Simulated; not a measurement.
# Ag2O3Co, a composed functional: a self-consistent calculation at fixed positions

Program: an electronic-structure code (development build), plane waves with its own PAW datasets. The cell is a known structure type with other elements put in, at an estimated volume. It was generated, and needn't be a real material.

## Input

Lengths are in Å, energies in eV and positions fractional. Keys for the starting density, mixing and convergence are left out.

```yaml
crystal:
  lattice:
    - [2.27407828, 2.32989197, 0.0]
    - [2.27407828, -2.32989197, 0.0]
    - [1.43918227, 0.0, -10.17590537]
  atoms:
    - { symbol: Ag, position: [0.433, 0.433, 0.728] }
    - { symbol: Ag, position: [0.567, 0.567, 0.272] }
    - { symbol: O, position: [0.0, 0.0, 0.657] }
    - { symbol: O, position: [0.0, 0.0, 0.343] }
    - { symbol: Co, position: [0.0, 0.0, 0.5], spin: 3.0 }
    - { symbol: O, position: [0.5, 0.5, 0.5] }
kpoints:
  mp_grid: { grid: [3, 3, 1], shift: [0, 0, 0] }
magnetization:
  spin_polarized: true
scf:
  occupations: { method: fermi_dirac }
hamiltonian:
  pseudopotentials: { kind: paw }
  xc: { exchange: pbesol, correlation: pbesol, exx: { coeff: 0.077 } }
basis:
  ecutwfc: 420
```

## Result

The hybrid ran on the mesh above. Its free energy and density were then corrected to a 6×6×2 mesh, by adding the change that a PBEsol run showed between the two meshes.

- Free energy: -21829.3431 eV per cell, -3638.2239 eV per atom (its zero depends on the PAW datasets)
- Valence electrons: 73
- k-points at the start of the run: 4
- Spin: collinear
- Total spin moment of the cell: about 3.0 μB

Electrons near each atom are the smooth valence density's integral over a sphere (radii in Å: Ag 1.40, O 0.95, Co 1.39). The spheres may overlap, only waves up to 11 Å⁻¹ are summed, and the values aren't ionic charges. The spin moments are the program's own, from other spheres that don't overlap.

| Atom | Electrons | Spin moment, μB |
|---|---|---|
| Ag 1 | 17.93 | 0.04 |
| Ag 2 | 17.93 | 0.04 |
| O 3 | 5.72 | 0.21 |
| O 4 | 5.72 | 0.21 |
| Co 5 | 18.24 | 1.73 |
| O 6 | 5.50 | 0.15 |

Long-wave Fourier components of the smooth valence density, as its integral over the cell times exp(-iG·r), in electrons:

| h k l | d, Å | Re | Im |
|---|---|---|---|
| 0 0 1 | 10.176 | -33.8 | 0.00 |
| 0 0 2 | 5.088 | -15.2 | 0.00 |
| 0 0 3 | 3.392 | 2.57 | 0.00 |
| 0 1 0 | 3.238 | -6.84 | 0.00 |
| 1 0 0 | 3.238 | -6.84 | 0.00 |
| 0 1 1 | 3.180 | 0.80 | 0.00 |
| 1 0 1 | 3.180 | 0.80 | 0.00 |
| 0 1 -1 | 3.000 | -19.8 | 0.00 |
| 1 0 -1 | 3.000 | -19.8 | 0.00 |
| 0 1 2 | 2.866 | 23.2 | 0.00 |
| 1 0 2 | 2.866 | 23.2 | 0.00 |
| 0 1 -2 | 2.615 | 26.8 | 0.00 |
| 1 0 -2 | 2.615 | 26.8 | 0.00 |
| 0 0 4 | 2.544 | 28.7 | 0.00 |

This state isn't known to be the ground state.
